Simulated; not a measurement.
# Ba2BiDyO6, PBE: a self-consistent calculation at fixed positions

Program: an electronic-structure code (development build), plane waves with its own PAW datasets. The cell is strained, with displaced atoms. It was generated, and needn't be a real material.

## Input

Lengths are in Å, energies in eV and positions fractional. Keys for the starting density, mixing and convergence are left out.

```yaml
crystal:
  lattice:
    - [0.002986, 4.276375, 4.254646]
    - [4.312867, -0.023414, 4.281047]
    - [4.292646, 4.282555, -0.003194]
  atoms:
    - { symbol: Ba, position: [0.215882, 0.230879, 0.274645] }
    - { symbol: Ba, position: [0.717207, 0.741411, 0.78256] }
    - { symbol: Bi, position: [0.015986, 0.950075, 0.031472] }
    - { symbol: Dy, position: [0.513833, 0.522578, 0.506839] }
    - { symbol: O, position: [0.734694, 0.25148, 0.271637] }
    - { symbol: O, position: [0.272461, 0.80531, 0.221351] }
    - { symbol: O, position: [0.166475, 0.723509, 0.840942] }
    - { symbol: O, position: [0.7478, 0.241083, 0.771144] }
    - { symbol: O, position: [0.259422, 0.2143, 0.789568] }
    - { symbol: O, position: [0.73921, 0.763822, 0.219763] }
kpoints:
  mp_grid: { grid: [4, 4, 4], shift: [0.0, 0.5, 0.5] }
magnetization:
  spin_polarized: false
scf:
  occupations: { method: fermi_dirac, width: 0.1281 }
  lower_state_search: "off"
hamiltonian:
  pseudopotentials: { kind: paw }
  xc: pbe
basis:
  ecutwfc: 420
```

## Result

- Free energy: -38307.5365 eV per cell, -3830.7537 eV per atom (its zero depends on the PAW datasets)
- Energy extrapolated to zero smearing: -38306.9993 eV per cell
- Valence electrons: 91
- k-points at the start of the run: 32
- Spin: not polarised

Electrons near each atom are the smooth valence density's integral over a sphere (radii in Å: Ba 1.40, Bi 1.40, Dy 1.40, O 0.95). The spheres may overlap, only waves up to 11 Å⁻¹ are summed, and the values aren't ionic charges.

| Atom | Electrons |
|---|---|
| Ba 1 | 7.38 |
| Ba 2 | 7.37 |
| Bi 3 | 13.57 |
| Dy 4 | 18.26 |
| O 5 | 5.60 |
| O 6 | 5.74 |
| O 7 | 5.82 |
| O 8 | 5.63 |
| O 9 | 5.60 |
| O 10 | 5.77 |

Long-wave Fourier components of the smooth valence density, as its integral over the cell times exp(-iG·r), in electrons:

| h k l | d, Å | Re | Im |
|---|---|---|---|
| 0 1 0 | 4.977 | -2.07 | 5.31 |
| 0 0 1 | 4.946 | 1.46 | -2.37 |
| 1 1 1 | 4.941 | -8.97 | 4.52 |
| 1 0 0 | 4.937 | -4.34 | 1.12 |
| 0 1 1 | 4.301 | 25.4 | 1.40 |
| 1 0 1 | 4.291 | 24.3 | -5.68 |
| 1 1 0 | 4.269 | 23.3 | -3.65 |
| 1 -1 0 | 3.044 | 18.0 | -5.01 |
| 1 2 1 | 3.038 | 16.1 | -6.14 |
| 0 1 -1 | 3.037 | 17.3 | 8.75 |
| 1 1 2 | 3.032 | 17.7 | -1.36 |
| 1 0 -1 | 3.022 | 20.2 | -3.37 |
| 2 1 1 | 3.016 | 16.8 | 1.85 |
| 0 2 1 | 2.600 | -2.75 | 6.06 |

This state isn't known to be the ground state.
